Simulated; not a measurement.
# Pt4Ho2, RPBE: a self-consistent calculation at fixed positions

Program: an electronic-structure code (development build), plane waves with its own PAW datasets. The cell is a known structure type with other elements put in, then strained and with its atoms displaced. It was generated, and needn't be a real material.

## Input

Lengths are in Å, energies in eV and positions fractional. Keys for the starting density, mixing and convergence are left out.

```yaml
crystal:
  lattice:
    - [0.006649, 3.772763, 3.791368]
    - [3.760017, -0.003353, 3.80137]
    - [3.734971, 3.757719, 0.021693]
  atoms:
    - { symbol: Pt, position: [0.619396, 0.575553, 0.624897] }
    - { symbol: Pt, position: [0.130434, 0.635374, 0.607054] }
    - { symbol: Pt, position: [0.587391, 0.609855, 0.154672] }
    - { symbol: Pt, position: [0.662475, 0.062684, 0.676121] }
    - { symbol: Ho, position: [0.022812, 0.04898, 0.932984] }
    - { symbol: Ho, position: [0.279112, 0.231056, 0.223768] }
kpoints:
  mp_grid: { grid: [4, 4, 4], shift: [0.5, 0.0, 0.0] }
magnetization:
  spin_polarized: false
scf:
  occupations: { method: fermi_dirac }
  lower_state_search: "off"
hamiltonian:
  pseudopotentials: { kind: paw }
  xc: rpbe
basis:
  ecutwfc: 420
```

## Result

- Free energy: -72807.7619 eV per cell, -12134.6270 eV per atom (its zero depends on the PAW datasets)
- Energy extrapolated to zero smearing: -72807.0685 eV per cell
- Valence electrons: 114
- k-points at the start of the run: 32
- Spin: not polarised

Electrons near each atom are the smooth valence density's integral over a sphere (radii in Å: Pt 1.40, Ho 1.40). The spheres may overlap, only waves up to 11 Å⁻¹ are summed, and the values aren't ionic charges.

| Atom | Electrons |
|---|---|
| Pt 1 | 17.32 |
| Pt 2 | 17.41 |
| Pt 3 | 17.35 |
| Pt 4 | 17.38 |
| Ho 5 | 19.12 |
| Ho 6 | 19.11 |

Long-wave Fourier components of the smooth valence density, as its integral over the cell times exp(-iG·r), in electrons:

| h k l | d, Å | Re | Im |
|---|---|---|---|
| 0 1 0 | 4.363 | -1.80 | -1.06 |
| 1 1 1 | 4.357 | -8.67 | -0.70 |
| 1 0 0 | 4.347 | -6.57 | -0.13 |
| 0 0 1 | 4.324 | -1.32 | 10.0 |
| 1 1 0 | 3.785 | 6.38 | -4.58 |
| 1 0 1 | 3.767 | -8.69 | 6.46 |
| 0 1 1 | 3.744 | 5.38 | -2.04 |
| 2 1 1 | 2.674 | 23.9 | -6.75 |
| 1 2 1 | 2.673 | 25.8 | -7.69 |
| 0 1 -1 | 2.666 | 23.7 | -16.7 |
| 1 -1 0 | 2.662 | 25.4 | 2.43 |
| 1 0 -1 | 2.651 | 22.9 | -12.3 |
| 1 1 2 | 2.649 | 22.7 | 1.88 |
| 2 2 1 | 2.286 | 21.1 | -25.9 |

This state isn't known to be the ground state.
